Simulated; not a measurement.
# Al2Os2Br6, r2SCAN: a self-consistent calculation at fixed positions

Program: an electronic-structure code (development build), plane waves with its own PAW datasets. The cell is a known structure type with other elements put in, then strained and with its atoms displaced. It was generated, and needn't be a real material.

## Input

Lengths are in Å, energies in eV and positions fractional. Keys for the starting density, mixing and convergence are left out.

```yaml
crystal:
  lattice:
    - [3.599073, 6.218157, -0.010337]
    - [-3.591854, 6.213989, -0.004943]
    - [-0.004504, -0.007365, 6.071625]
  atoms:
    - { symbol: Al, position: [0.997312, 0.996716, 0.005712] }
    - { symbol: Al, position: [0.982959, 0.008265, 0.502275] }
    - { symbol: Os, position: [0.308138, 0.348547, 0.724543] }
    - { symbol: Os, position: [0.669834, 0.653193, 0.258086] }
    - { symbol: Br, position: [0.151769, 0.161185, 0.243745] }
    - { symbol: Br, position: [0.841235, 0.30413, 0.745304] }
    - { symbol: Br, position: [0.683523, 0.152252, 0.23761] }
    - { symbol: Br, position: [0.840465, 0.834612, 0.726159] }
    - { symbol: Br, position: [0.155404, 0.677686, 0.233351] }
    - { symbol: Br, position: [0.315834, 0.864674, 0.780574] }
kpoints:
  mp_grid: { grid: [3, 3, 3], shift: [0.5, 0.0, 0.5] }
magnetization:
  spin_polarized: false
scf:
  occupations: { method: fermi_dirac }
  lower_state_search: "off"
hamiltonian:
  pseudopotentials: { kind: paw }
  xc: r2scan
basis:
  ecutwfc: 500
```

## Result

- Free energy: -40622.5292 eV per cell, -4062.2529 eV per atom (its zero depends on the PAW datasets)
- Energy extrapolated to zero smearing: -40622.2427 eV per cell
- Valence electrons: 80
- k-points at the start of the run: 14
- Spin: not polarised

Electrons near each atom are the smooth valence density's integral over a sphere (radii in Å: Al 1.40, Os 1.40, Br 1.40). The spheres may overlap, only waves up to 11 Å⁻¹ are summed, and the values aren't ionic charges.

| Atom | Electrons |
|---|---|
| Al 1 | 2.34 |
| Al 2 | 2.22 |
| Os 3 | 14.18 |
| Os 4 | 14.17 |
| Br 5 | 6.14 |
| Br 6 | 6.19 |
| Br 7 | 6.17 |
| Br 8 | 6.14 |
| Br 9 | 6.13 |
| Br 10 | 6.13 |

Long-wave Fourier components of the smooth valence density, as its integral over the cell times exp(-iG·r), in electrons:

| h k l | d, Å | Re | Im |
|---|---|---|---|
| 1 0 0 | 6.228 | 0.17 | -0.39 |
| 0 1 0 | 6.221 | -3.63 | -0.50 |
| 1 1 0 | 6.216 | -3.14 | -0.75 |
| 0 0 1 | 6.072 | -1.55 | -0.31 |
| 1 0 -1 | 4.353 | -14.3 | -1.85 |
| 1 1 -1 | 4.349 | 15.7 | -0.34 |
| 0 1 1 | 4.346 | 14.9 | 1.97 |
| 0 1 -1 | 4.345 | -11.2 | 0.70 |
| 1 0 1 | 4.342 | 15.2 | 0.68 |
| 1 1 1 | 4.338 | -11.1 | -3.26 |
| 1 -1 0 | 3.595 | 15.2 | 1.72 |
| 2 1 0 | 3.592 | 15.1 | 3.47 |
| 1 2 0 | 3.589 | 15.1 | -0.78 |
| 2 0 0 | 3.114 | -19.7 | -1.70 |

This state isn't known to be the ground state.
